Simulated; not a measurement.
# W2S4Cu6, a composed functional: a self-consistent calculation at fixed positions

Program: an electronic-structure code (development build), plane waves with its own PAW datasets. The cell is a known structure type with other elements put in, at an estimated volume. It was generated, and needn't be a real material.

## Input

Lengths are in Å, energies in eV and positions fractional. Keys for the starting density, mixing and convergence are left out.

```yaml
crystal:
  lattice:
    - [0.0, 3.72907803, 0.0]
    - [6.97316076, -1.86453901, 0.0]
    - [3.02531313, 0.0, -7.12717792]
  atoms:
    - { symbol: W, position: [0.1356, 0.2712, 0.9572] }
    - { symbol: W, position: [0.8644, 0.7288, 0.0428] }
    - { symbol: S, position: [0.1924, 0.3848, 0.3167] }
    - { symbol: S, position: [0.8076, 0.6152, 0.6833] }
    - { symbol: Cu, position: [0.5954, 0.1908, 0.3527] }
    - { symbol: Cu, position: [0.4046, 0.8092, 0.6473] }
    - { symbol: Cu, position: [0.6886, 0.3772, 0.5752] }
    - { symbol: Cu, position: [0.3114, 0.6228, 0.4248] }
    - { symbol: Cu, position: [0.0564, 0.1128, 0.6028] }
    - { symbol: Cu, position: [0.9436, 0.8872, 0.3972] }
    - { symbol: S, position: [0.5215, 0.043, 0.7658] }
    - { symbol: S, position: [0.4785, 0.957, 0.2342] }
kpoints:
  mp_grid: { grid: [5, 3, 3], shift: [0.0, 0.0, 0.5] }
magnetization:
  spin_polarized: false
scf:
  occupations: { method: fermi_dirac, width: 0.0795 }
  lower_state_search: "off"
hamiltonian:
  pseudopotentials: { kind: paw }
  xc:
    exchange: { pbe: { weight: 1.0, kappa: 1.038, mu: 0.25 } }
    correlation: { pbe: { weight: 1.0, beta: 0.0322 } }
basis:
  ecutwfc: 420
```

## Result

- Free energy: -64476.8019 eV per cell, -5373.0668 eV per atom (its zero depends on the PAW datasets)
- Energy extrapolated to zero smearing: -64476.6687 eV per cell
- Valence electrons: 166
- k-points at the start of the run: 23
- Spin: not polarised

Electrons near each atom are the smooth valence density's integral over a sphere (radii in Å: W 1.40, S 1.32, Cu 1.40). The spheres may overlap, only waves up to 11 Å⁻¹ are summed, and the values aren't ionic charges.

| Atom | Electrons |
|---|---|
| W 1 | 11.80 |
| W 2 | 11.80 |
| S 3 | 5.63 |
| S 4 | 5.63 |
| Cu 5 | 19.09 |
| Cu 6 | 19.09 |
| Cu 7 | 19.09 |
| Cu 8 | 19.09 |
| Cu 9 | 19.17 |
| Cu 10 | 19.17 |
| S 11 | 5.68 |
| S 12 | 5.68 |

Long-wave Fourier components of the smooth valence density, as its integral over the cell times exp(-iG·r), in electrons:

| h k l | d, Å | Re | Im |
|---|---|---|---|
| 0 0 1 | 7.127 | -61.9 | 0.00 |
| 0 1 0 | 6.419 | 13.4 | 0.00 |
| 0 1 1 | 6.100 | -4.06 | 0.00 |
| 0 1 -1 | 4.048 | -6.75 | 0.00 |
| 0 1 2 | 3.811 | -11.5 | 0.00 |
| 1 0 0 | 3.581 | -1.12 | 0.00 |
| 1 -1 0 | 3.581 | -1.12 | 0.00 |
| 0 0 2 | 3.564 | 22.2 | 0.00 |
| 0 2 1 | 3.479 | -10.7 | 0.00 |
| 1 0 1 | 3.350 | 15.8 | 0.00 |
| 1 -1 -1 | 3.350 | 15.8 | 0.00 |
| 0 2 0 | 3.209 | -26.0 | 0.00 |
| 1 0 -1 | 3.068 | 5.95 | 0.00 |
| 1 -1 1 | 3.068 | 5.95 | 0.00 |

This state isn't known to be the ground state.
